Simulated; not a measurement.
# Ba2YC6Re, a composed functional: a self-consistent calculation at fixed positions

Program: an electronic-structure code (development build), plane waves with its own PAW datasets. The cell is a known structure type with other elements put in, at an estimated volume. It was generated, and needn't be a real material.

## Input

Lengths are in Å, energies in eV and positions fractional. Keys for the starting density, mixing and convergence are left out.

```yaml
crystal:
  lattice:
    - [0.0, 4.122772, 4.122772]
    - [4.122772, 0.0, 4.122772]
    - [4.122772, 4.122772, 0.0]
  atoms:
    - { symbol: Ba, position: [0.25, 0.25, 0.25] }
    - { symbol: Ba, position: [0.75, 0.75, 0.75] }
    - { symbol: "Y", position: [0.5, 0.5, 0.5] }
    - { symbol: C, position: [0.75, 0.25, 0.25] }
    - { symbol: C, position: [0.25, 0.75, 0.25] }
    - { symbol: C, position: [0.25, 0.75, 0.75] }
    - { symbol: C, position: [0.75, 0.25, 0.75] }
    - { symbol: C, position: [0.25, 0.25, 0.75] }
    - { symbol: C, position: [0.75, 0.75, 0.25] }
    - { symbol: Re, position: [0.0, 0.0, 0.0] }
kpoints:
  mp_grid: { grid: [4, 4, 4], shift: [0.0, 0.0, 0.0] }
magnetization:
  spin_polarized: false
scf:
  occupations: { method: fermi_dirac, width: 0.0243 }
  lower_state_search: "off"
hamiltonian:
  pseudopotentials: { kind: paw }
  xc: { exchange: pbe, correlation: pbe }
basis:
  ecutwfc: 420
```

## Result

- Free energy: -28104.9415 eV per cell, -2810.4941 eV per atom (its zero depends on the PAW datasets)
- Energy extrapolated to zero smearing: -28104.9296 eV per cell
- Valence electrons: 70
- k-points at the start of the run: 8
- Spin: not polarised

Electrons near each atom are the smooth valence density's integral over a sphere (radii in Å: Ba 1.40, Y 1.40, C 1.06, Re 1.40). The spheres may overlap, only waves up to 11 Å⁻¹ are summed, and the values aren't ionic charges.

| Atom | Electrons |
|---|---|
| Ba 1 | 7.52 |
| Ba 2 | 7.52 |
| Y 3 | 10.42 |
| C 4 | 3.64 |
| C 5 | 3.64 |
| C 6 | 3.64 |
| C 7 | 3.64 |
| C 8 | 3.64 |
| C 9 | 3.64 |
| Re 10 | 14.29 |

Long-wave Fourier components of the smooth valence density, as its integral over the cell times exp(-iG·r), in electrons:

| h k l | d, Å | Re | Im |
|---|---|---|---|
| 0 0 1 | 4.761 | 3.42 | 0.00 |
| 0 1 0 | 4.761 | 3.42 | 0.00 |
| 1 0 0 | 4.761 | 3.42 | 0.00 |
| 1 1 1 | 4.761 | 3.42 | 0.00 |
| 0 1 1 | 4.123 | 13.0 | 0.00 |
| 1 0 1 | 4.123 | 13.0 | 0.00 |
| 1 1 0 | 4.123 | 13.0 | 0.00 |
| 0 1 -1 | 2.915 | 15.1 | 0.00 |
| 1 0 -1 | 2.915 | 15.1 | 0.00 |
| 1 1 2 | 2.915 | 15.1 | 0.00 |
| 1 2 1 | 2.915 | 15.1 | 0.00 |
| 1 -1 0 | 2.915 | 15.1 | 0.00 |
| 2 1 1 | 2.915 | 15.1 | 0.00 |
| 0 1 2 | 2.486 | 2.23 | 0.00 |

This state isn't known to be the ground state.
